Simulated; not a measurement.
# Hf2Si3, a composed functional: a self-consistent calculation at fixed positions

Program: an electronic-structure code (development build), plane waves with its own PAW datasets. The cell is a crystal's, with a point defect. It was generated, and needn't be a real material.

## Input

Lengths are in Å, energies in eV and positions fractional. Keys for the starting density, mixing and convergence are left out.

```yaml
crystal:
  lattice:
    - [1.759574, 3.275649, -3.897232]
    - [-1.790074, 3.333646, 0.033079]
    - [1.855112, 3.411583, 4.053743]
  atoms:
    - { symbol: Hf, position: [0.993582, 0.004727, 0.998973] }
    - { symbol: Hf, position: [0.492655, 0.001636, 0.493143] }
    - { symbol: Si, position: [0.424326, 0.32105, 0.916334] }
    - { symbol: Si, position: [0.906668, 0.338398, 0.421645] }
    - { symbol: Si, position: [0.57968, 0.66508, 0.068625] }
kpoints:
  mp_grid: { grid: [4, 6, 4], shift: [0.0, 0.0, 0.0] }
magnetization:
  spin_polarized: false
scf:
  occupations: { method: gaussian, width: 0.1024 }
  lower_state_search: "off"
hamiltonian:
  pseudopotentials: { kind: paw }
  xc:
    exchange: { pbe: { weight: 1.0, kappa: 0.995, mu: 0.2118 } }
    correlation: pbe
basis:
  ecutwfc: 420
```

## Result

- Free energy: -33337.7228 eV per cell, -6667.5446 eV per atom (its zero depends on the PAW datasets)
- Energy extrapolated to zero smearing: -33337.7206 eV per cell
- Valence electrons: 64
- k-points at the start of the run: 52
- Spin: not polarised

Electrons near each atom are the smooth valence density's integral over a sphere (radii in Å: Hf 1.40, Si 1.40). The spheres may overlap, only waves up to 11 Å⁻¹ are summed, and the values aren't ionic charges.

| Atom | Electrons |
|---|---|
| Hf 1 | 23.84 |
| Hf 2 | 23.81 |
| Si 3 | 3.90 |
| Si 4 | 3.52 |
| Si 5 | 4.18 |

Long-wave Fourier components of the smooth valence density, as its integral over the cell times exp(-iG·r), in electrons:

| h k l | d, Å | Re | Im |
|---|---|---|---|
| 0 0 1 | 5.051 | 2.27 | -1.81 |
| 1 0 0 | 4.870 | -2.26 | 1.31 |
| 1 0 -1 | 3.973 | 34.5 | 0.81 |
| 0 1 1 | 3.432 | 0.09 | 0.41 |
| 1 1 0 | 3.390 | 0.06 | -1.90 |
| 1 1 1 | 3.337 | 34.9 | 2.92 |
| 1 0 1 | 3.172 | 33.6 | 1.31 |
| 0 1 0 | 3.160 | 33.9 | -1.79 |
| 0 1 2 | 2.599 | 32.1 | 0.43 |
| 0 0 2 | 2.526 | 31.4 | 2.03 |
| 2 1 0 | 2.514 | 31.1 | 1.62 |
| 1 1 -1 | 2.480 | 30.7 | 0.36 |
| 1 0 -2 | 2.478 | -0.48 | 0.92 |
| 1 -1 -1 | 2.466 | 30.5 | 0.75 |

This state isn't known to be the ground state.
